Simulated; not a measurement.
# S4Na6Au2, PBE: a self-consistent calculation at fixed positions

Program: an electronic-structure code (development build), plane waves with its own PAW datasets. The cell is a slab in vacuum. It was generated, and needn't be a real material.

## Input

Lengths are in Å, energies in eV and positions fractional. Keys for the starting density, mixing and convergence are left out.

```yaml
crystal:
  lattice:
    - [6.954266, 0.0, 0.0]
    - [2.968135, 6.595181, 0.0]
    - [0.0, 0.0, 18.097294]
  atoms:
    - { symbol: S, position: [0.366059, 0.447066, 0.28473] }
    - { symbol: S, position: [0.345625, 0.369739, 0.007808] }
    - { symbol: S, position: [0.012039, 0.061202, 0.17238] }
    - { symbol: S, position: [0.711982, 0.753312, 0.108756] }
    - { symbol: Na, position: [0.294747, 0.047768, 0.0624] }
    - { symbol: Na, position: [0.731469, 0.437316, 0.225882] }
    - { symbol: Na, position: [0.237304, 0.790296, 0.30526] }
    - { symbol: Na, position: [0.835873, 0.057592, 0.054248] }
    - { symbol: Na, position: [0.669594, 0.956061, 0.236106] }
    - { symbol: Na, position: [0.136055, 0.65247, 0.141323] }
    - { symbol: Au, position: [0.223871, 0.229559, 0.239025] }
    - { symbol: Au, position: [0.603253, 0.530388, 0.058371] }
kpoints:
  mp_grid: { grid: [3, 3, 1], shift: [0.5, 0.5, 0.0] }
magnetization:
  spin_polarized: false
scf:
  occupations: { method: fermi_dirac }
  lower_state_search: "off"
hamiltonian:
  pseudopotentials: { kind: paw }
  xc: pbe
basis:
  ecutwfc: 420
```

## Result

- Free energy: -38831.8358 eV per cell, -3235.9863 eV per atom (its zero depends on the PAW datasets)
- Energy extrapolated to zero smearing: -38831.8080 eV per cell
- Valence electrons: 116
- k-points at the start of the run: 5
- Spin: not polarised

Electrons near each atom are the smooth valence density's integral over a sphere (radii in Å: S 1.32, Na 1.40, Au 1.40). The spheres may overlap, only waves up to 11 Å⁻¹ are summed, and the values aren't ionic charges.

| Atom | Electrons |
|---|---|
| S 1 | 5.37 |
| S 2 | 5.10 |
| S 3 | 5.29 |
| S 4 | 5.42 |
| Na 5 | 8.26 |
| Na 6 | 8.26 |
| Na 7 | 8.37 |
| Na 8 | 8.29 |
| Na 9 | 8.24 |
| Na 10 | 8.26 |
| Au 11 | 17.82 |
| Au 12 | 17.84 |

Long-wave Fourier components of the smooth valence density, as its integral over the cell times exp(-iG·r), in electrons:

| h k l | d, Å | Re | Im |
|---|---|---|---|
| 0 0 1 | 18.097 | 52.2 | -79.4 |
| 0 0 2 | 9.049 | -18.1 | -41.2 |
| 0 1 0 | 6.595 | -5.52 | -7.88 |
| 1 0 0 | 6.342 | -10.4 | -10.0 |
| 0 1 1 | 6.197 | -11.6 | -1.68 |
| 0 1 -1 | 6.197 | 0.81 | -2.41 |
| 0 0 3 | 6.032 | 5.96 | 1.84 |
| 1 0 1 | 5.985 | -20.6 | 10.0 |
| 1 0 -1 | 5.985 | 3.40 | 7.27 |
| 1 1 0 | 5.952 | 5.47 | -7.23 |
| 1 1 1 | 5.654 | 1.97 | -4.85 |
| 1 1 -1 | 5.654 | 10.7 | -7.87 |
| 0 1 2 | 5.330 | -4.62 | 9.14 |
| 0 1 -2 | 5.330 | -6.85 | 6.46 |

This state isn't known to be the ground state.
